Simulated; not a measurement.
# Si4Ir4, PBE: a self-consistent calculation at fixed positions

Program: an electronic-structure code (development build), plane waves with its own PAW datasets. The cell is strained, with displaced atoms. It was generated, and needn't be a real material.

## Input

Lengths are in Å, energies in eV and positions fractional. Keys for the starting density, mixing and convergence are left out.

```yaml
crystal:
  lattice:
    - [5.675474, -0.006832, -0.022261]
    - [-0.003947, 3.249582, 0.003769]
    - [-0.025125, 0.007364, 6.408164]
  atoms:
    - { symbol: Si, position: [0.154245, 0.242014, 0.587136] }
    - { symbol: Si, position: [0.31313, 0.754624, 0.064038] }
    - { symbol: Si, position: [0.684313, 0.276687, 0.924247] }
    - { symbol: Si, position: [0.799282, 0.808163, 0.452481] }
    - { symbol: Ir, position: [0.061157, 0.168239, 0.197596] }
    - { symbol: Ir, position: [0.494685, 0.768528, 0.720179] }
    - { symbol: Ir, position: [0.490007, 0.240767, 0.315073] }
    - { symbol: Ir, position: [0.981389, 0.721867, 0.7981] }
kpoints:
  mp_grid: { grid: [3, 6, 3], shift: [0.0, 0.0, 0.0] }
magnetization:
  spin_polarized: false
scf:
  occupations: { method: fermi_dirac }
  lower_state_search: "off"
hamiltonian:
  pseudopotentials: { kind: paw }
  xc: pbe
basis:
  ecutwfc: 420
```

## Result

- Free energy: -50287.6992 eV per cell, -6285.9624 eV per atom (its zero depends on the PAW datasets)
- Energy extrapolated to zero smearing: -50287.6443 eV per cell
- Valence electrons: 84
- k-points at the start of the run: 28
- Spin: not polarised

Electrons near each atom are the smooth valence density's integral over a sphere (radii in Å: Si 1.40, Ir 1.40). The spheres may overlap, only waves up to 11 Å⁻¹ are summed, and the values aren't ionic charges.

| Atom | Electrons |
|---|---|
| Si 1 | 3.91 |
| Si 2 | 4.29 |
| Si 3 | 3.92 |
| Si 4 | 3.74 |
| Ir 5 | 16.28 |
| Ir 6 | 16.32 |
| Ir 7 | 16.15 |
| Ir 8 | 16.41 |

Long-wave Fourier components of the smooth valence density, as the integral over the cell of the density times exp(-iG·r), in electrons:

| h k l | d, Å | Re | Im |
|---|---|---|---|
| 0 0 1 | 6.408 | 0.57 | 1.97 |
| 1 0 0 | 5.675 | -0.92 | -4.82 |
| 1 0 -1 | 4.265 | 18.6 | -1.67 |
| 1 0 1 | 4.232 | 5.48 | -0.81 |
| 0 1 0 | 3.250 | 5.66 | 1.12 |
| 0 0 2 | 3.204 | -31.1 | 3.06 |
| 0 1 1 | 2.901 | -33.4 | -3.57 |
| 0 1 -1 | 2.896 | 33.6 | 7.93 |
| 2 0 0 | 2.838 | 32.4 | -3.05 |
| 1 -1 0 | 2.823 | 5.47 | -3.35 |
| 1 1 0 | 2.817 | -3.14 | -0.54 |
| 1 0 -2 | 2.800 | 5.20 | 6.60 |
| 1 0 2 | 2.781 | -3.97 | -1.04 |
| 2 0 -1 | 2.602 | 5.70 | -4.54 |

This state isn't known to be the ground state.
